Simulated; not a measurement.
# Ge6YRu6, RPBE: a self-consistent calculation at fixed positions

Program: an electronic-structure code (development build), plane waves with its own PAW datasets. The cell is a known structure type with other elements put in, then strained and with its atoms displaced. It was generated, and needn't be a real material.

## Input

Lengths are in Å, energies in eV and positions fractional. Keys for the starting density, mixing and convergence are left out.

```yaml
crystal:
  lattice:
    - [2.617475, 4.596249, 0.066042]
    - [-2.76868, 4.683547, -0.014862]
    - [0.124817, 0.045587, 8.252302]
  atoms:
    - { symbol: Ge, position: [0.320122, 0.342552, 0.002151] }
    - { symbol: Ge, position: [0.66743, 0.667518, 0.005602] }
    - { symbol: Ge, position: [0.003626, 0.99901, 0.346028] }
    - { symbol: Ge, position: [0.004262, 0.995238, 0.658993] }
    - { symbol: "Y", position: [0.998878, 0.001001, 0.992136] }
    - { symbol: Ru, position: [0.500064, 0.506215, 0.251447] }
    - { symbol: Ru, position: [0.49552, 0.99063, 0.249926] }
    - { symbol: Ru, position: [0.996397, 0.504129, 0.248871] }
    - { symbol: Ru, position: [0.992851, 0.498486, 0.75042] }
    - { symbol: Ru, position: [0.503127, 0.995468, 0.750117] }
    - { symbol: Ru, position: [0.509577, 0.499892, 0.758538] }
    - { symbol: Ge, position: [0.351001, 0.326222, 0.49396] }
    - { symbol: Ge, position: [0.665166, 0.659032, 0.510185] }
kpoints:
  mp_grid: { grid: [4, 4, 3], shift: [0.0, 0.0, 0.5] }
magnetization:
  spin_polarized: false
scf:
  occupations: { method: cold, width: 0.0173 }
  lower_state_search: "off"
hamiltonian:
  pseudopotentials: { kind: paw }
  xc: rpbe
basis:
  ecutwfc: 420
```

## Result

- Free energy: -64978.1567 eV per cell, -4998.3197 eV per atom (its zero depends on the PAW datasets)
- Energy extrapolated to zero smearing: -64978.1563 eV per cell
- Valence electrons: 191
- k-points at the start of the run: 26
- Spin: not polarised

Electrons near each atom are the smooth valence density's integral over a sphere (radii in Å: Ge 1.40, Y 1.40, Ru 1.40). The spheres may overlap, only waves up to 11 Å⁻¹ are summed, and the values aren't ionic charges.

| Atom | Electrons |
|---|---|
| Ge 1 | 13.30 |
| Ge 2 | 13.38 |
| Ge 3 | 12.95 |
| Ge 4 | 12.99 |
| Y 5 | 8.97 |
| Ru 6 | 15.41 |
| Ru 7 | 15.37 |
| Ru 8 | 15.40 |
| Ru 9 | 15.41 |
| Ru 10 | 15.36 |
| Ru 11 | 15.41 |
| Ge 12 | 13.11 |
| Ge 13 | 13.20 |

Long-wave Fourier components of the smooth valence density, as its integral over the cell times exp(-iG·r), in electrons:

| h k l | d, Å | Re | Im |
|---|---|---|---|
| 0 0 1 | 8.249 | -4.00 | 0.40 |
| 0 1 0 | 4.723 | -18.6 | 2.07 |
| 1 1 0 | 4.638 | -17.0 | -3.36 |
| 1 0 0 | 4.590 | -18.1 | 1.23 |
| 0 1 -1 | 4.136 | -6.80 | -0.04 |
| 0 0 2 | 4.125 | -29.5 | 0.72 |
| 1 0 1 | 4.066 | -6.12 | 0.10 |
| 1 1 1 | 4.063 | -5.92 | 0.56 |
| 0 1 1 | 4.063 | -6.24 | 1.28 |
| 1 1 -1 | 4.022 | -7.17 | -0.72 |
| 1 0 -1 | 3.958 | -1.61 | -1.33 |
| 0 1 -2 | 3.139 | -4.58 | -2.27 |
| 1 0 2 | 3.118 | -0.11 | -0.77 |
| 1 1 2 | 3.100 | -2.95 | 5.42 |

This state isn't known to be the ground state.
